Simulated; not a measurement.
# N2O2H2, r2SCAN: a self-consistent calculation at fixed positions

Program: an electronic-structure code (development build), plane waves with its own PAW datasets. The system is an isolated atom, molecule or cluster in a periodic box.

## Input

Lengths are in Å, energies in eV and positions fractional. Keys for the starting density, mixing and convergence are left out.

```yaml
crystal:
  lattice:
    - [11.090207, 0.0, 0.0]
    - [0.0, 11.004869, 0.0]
    - [0.0, 0.0, 10.610853]
  atoms:
    - { symbol: "N", position: [0.561281092, 0.385101776, 0.466303002], spin: 2.0 }
    - { symbol: O, position: [0.483269146, 0.418640297, 0.565425275], spin: 0.0 }
    - { symbol: "N", position: [0.431709697, 0.529388453, 0.531850215], spin: 0.0 }
    - { symbol: O, position: [0.517594829, 0.614898224, 0.565934106], spin: 0.0 }
    - { symbol: H, position: [0.41402153, 0.536563923, 0.434065894], spin: 0.0 }
    - { symbol: H, position: [0.58597847, 0.605354731, 0.509684192], spin: 0.0 }
kpoints:
  mp_grid: { grid: [1, 1, 1], shift: [0.0, 0.0, 0.0] }
magnetization:
  spin_polarized: true
scf:
  occupations: { method: gaussian, width: 0.0843 }
hamiltonian:
  pseudopotentials: { kind: paw }
  xc: r2scan
basis:
  ecutwfc: 500
```

## Result

- Free energy: -1930.2648 eV per cell, -321.7108 eV per atom (its zero depends on the PAW datasets)
- Energy extrapolated to zero smearing: -1930.2648 eV per cell
- Valence electrons: 24
- k-points at the start of the run: 1
- Spin: collinear
- Total spin moment of the cell: about 2.0 μB

Electrons near each atom are the smooth valence density's integral over a sphere (radii in Å: N 1.02, O 0.95, H 0.66). The spheres may overlap, only waves up to 11 Å⁻¹ are summed, and the values aren't ionic charges. The spin moments are the program's own, from other spheres that don't overlap.

| Atom | Electrons | Spin moment, μB |
|---|---|---|
| N 1 | 4.63 | 0.90 |
| O 2 | 5.91 | 0.12 |
| N 3 | 5.58 | 0.04 |
| O 4 | 5.99 | 0.01 |
| H 5 | 0.90 | 0.00 |
| H 6 | 1.05 | 0.00 |

Long-wave Fourier components of the smooth valence density, as its integral over the cell times exp(-iG·r), in electrons:

| h k l | d, Å | Re | Im |
|---|---|---|---|
| 1 0 0 | 11.090 | -22.2 | -0.20 |
| 0 1 0 | 11.005 | -19.5 | -0.56 |
| 0 0 1 | 10.611 | -21.9 | 4.52 |
| 1 1 0 | 7.812 | 18.6 | 1.21 |
| 1 -1 0 | 7.812 | 17.2 | 0.29 |
| 1 0 1 | 7.667 | 20.8 | -4.19 |
| 1 0 -1 | 7.667 | 19.6 | 4.56 |
| 0 1 1 | 7.638 | 16.5 | -3.16 |
| 0 1 -1 | 7.638 | 19.1 | 4.31 |
| 1 1 1 | 6.291 | -16.4 | 1.91 |
| 1 1 -1 | 6.291 | -17.7 | -4.26 |
| 1 -1 1 | 6.291 | -17.4 | 3.90 |
| 1 -1 -1 | 6.291 | -14.0 | -4.33 |
| 2 0 0 | 5.545 | 17.4 | 0.23 |

This state isn't known to be the ground state.
